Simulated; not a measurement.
# Ni2S2Tl, PBE: a self-consistent calculation at fixed positions

Program: an electronic-structure code (development build), plane waves with its own PAW datasets. The cell is strained, with displaced atoms. It was generated, and needn't be a real material.

## Input

Lengths are in Å, energies in eV and positions fractional. Keys for the starting density, mixing and convergence are left out.

```yaml
crystal:
  lattice:
    - [0.088866, 3.7528, 0.033553]
    - [3.70143, 0.088866, 0.0344]
    - [1.837224, 1.864337, -6.254095]
  atoms:
    - { symbol: Ni, position: [0.732319, 0.277664, 0.491619] }
    - { symbol: Ni, position: [0.2377, 0.742937, 0.520705] }
    - { symbol: S, position: [0.371738, 0.383369, 0.281794] }
    - { symbol: S, position: [0.646315, 0.636669, 0.723333] }
    - { symbol: Tl, position: [0.995816, 0.97665, 0.991539] }
kpoints:
  mp_grid: { grid: [5, 5, 3], shift: [0.0, 0.0, 0.0] }
magnetization:
  spin_polarized: false
scf:
  occupations: { method: fermi_dirac }
  lower_state_search: "off"
hamiltonian:
  pseudopotentials: { kind: paw }
  xc: pbe
basis:
  ecutwfc: 420
```

## Result

- Free energy: -24929.0123 eV per cell, -4985.8025 eV per atom (its zero depends on the PAW datasets)
- Energy extrapolated to zero smearing: -24928.9214 eV per cell
- Valence electrons: 61
- k-points at the start of the run: 38
- Spin: not polarised

Electrons near each atom are the smooth valence density's integral over a sphere (radii in Å: Ni 1.38, S 1.32, Tl 1.40). The spheres may overlap, only waves up to 11 Å⁻¹ are summed, and the values aren't ionic charges.

| Atom | Electrons |
|---|---|
| Ni 1 | 17.88 |
| Ni 2 | 17.85 |
| S 3 | 5.42 |
| S 4 | 5.45 |
| Tl 5 | 11.21 |

Long-wave Fourier components of the smooth valence density, as its integral over the cell times exp(-iG·r), in electrons:

| h k l | d, Å | Re | Im |
|---|---|---|---|
| 0 0 1 | 6.287 | -24.1 | 1.89 |
| 1 0 0 | 3.610 | 3.29 | 0.41 |
| 1 0 1 | 3.576 | 7.08 | 1.13 |
| 0 1 0 | 3.565 | 0.19 | 1.67 |
| 0 1 1 | 3.531 | 4.66 | 1.83 |
| 0 0 2 | 3.143 | 29.2 | -1.18 |
| 1 0 -1 | 2.819 | 8.47 | -0.59 |
| 0 1 -1 | 2.798 | 15.4 | 0.28 |
| 1 0 2 | 2.771 | 4.92 | 0.39 |
| 0 1 2 | 2.749 | 11.9 | 0.91 |
| 1 1 1 | 2.697 | -15.6 | 1.01 |
| 1 -1 0 | 2.572 | -15.0 | -4.61 |
| 1 1 0 | 2.502 | 29.7 | 1.72 |
| 1 1 2 | 2.456 | 28.5 | 0.48 |

This state isn't known to be the ground state.
